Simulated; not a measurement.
# F10As2, PBE: a self-consistent calculation at fixed positions

Program: an electronic-structure code (development build), plane waves with its own PAW datasets. The cell is strained, with displaced atoms. It was generated, and needn't be a real material.

## Input

Lengths are in Å, energies in eV and positions fractional. Keys for the starting density, mixing and convergence are left out.

```yaml
crystal:
  lattice:
    - [3.020481, 5.07625, -0.060316]
    - [-2.932213, 5.025288, -0.030937]
    - [-0.032652, -0.058555, 6.448023]
  atoms:
    - { symbol: F, position: [0.342998, 0.334709, 0.005218] }
    - { symbol: F, position: [0.669048, 0.685378, 0.500948] }
    - { symbol: F, position: [0.348931, 0.340845, 0.529236] }
    - { symbol: F, position: [0.673656, 0.676401, 0.025969] }
    - { symbol: F, position: [0.172712, 0.169663, 0.231341] }
    - { symbol: F, position: [0.804471, 0.327807, 0.743614] }
    - { symbol: F, position: [0.673037, 0.152544, 0.246621] }
    - { symbol: F, position: [0.855332, 0.831204, 0.760018] }
    - { symbol: F, position: [0.183504, 0.646936, 0.276187] }
    - { symbol: F, position: [0.339067, 0.830749, 0.752881] }
    - { symbol: As, position: [0.336876, 0.324221, 0.254857] }
    - { symbol: As, position: [0.656741, 0.693464, 0.764756] }
kpoints:
  mp_grid: { grid: [4, 4, 3], shift: [0.0, 0.0, 0.0] }
magnetization:
  spin_polarized: false
scf:
  occupations: { method: fermi_dirac, width: 0.0572 }
  lower_state_search: "off"
hamiltonian:
  pseudopotentials: { kind: paw }
  xc: pbe
basis:
  ecutwfc: 420
```

## Result

- Free energy: -17791.4832 eV per cell, -1482.6236 eV per atom (its zero depends on the PAW datasets)
- Energy extrapolated to zero smearing: -17791.4832 eV per cell
- Valence electrons: 100
- k-points at the start of the run: 26
- Spin: not polarised

Electrons near each atom are the smooth valence density's integral over a sphere (radii in Å: F 0.96, As 1.40). The spheres may overlap, only waves up to 11 Å⁻¹ are summed, and the values aren't ionic charges.

| Atom | Electrons |
|---|---|
| F 1 | 6.86 |
| F 2 | 6.76 |
| F 3 | 6.71 |
| F 4 | 6.76 |
| F 5 | 6.82 |
| F 6 | 6.64 |
| F 7 | 6.72 |
| F 8 | 6.72 |
| F 9 | 6.80 |
| F 10 | 6.78 |
| As 11 | 18.01 |
| As 12 | 17.08 |

Long-wave Fourier components of the smooth valence density, as the integral over the cell of the density times exp(-iG·r), in electrons:

| h k l | d, Å | Re | Im |
|---|---|---|---|
| 0 0 1 | 6.447 | 0.86 | 0.06 |
| 1 0 0 | 5.167 | -21.3 | 0.36 |
| 0 1 0 | 5.090 | -15.8 | 0.94 |
| 1 1 0 | 5.050 | -19.0 | 3.52 |
| 1 0 -1 | 4.067 | 28.2 | 1.63 |
| 1 1 -1 | 4.011 | -28.6 | -4.07 |
| 1 0 1 | 3.997 | -28.2 | 1.02 |
| 0 1 -1 | 3.996 | 30.6 | -1.33 |
| 0 1 1 | 3.993 | -28.4 | 1.25 |
| 1 1 1 | 3.941 | 24.9 | -0.25 |
| 0 0 2 | 3.224 | -31.0 | -1.09 |
| 1 -1 0 | 2.976 | 30.0 | 2.05 |
| 2 1 0 | 2.952 | 29.4 | -0.09 |
| 1 2 0 | 2.909 | 29.2 | -5.75 |

This state isn't known to be the ground state.
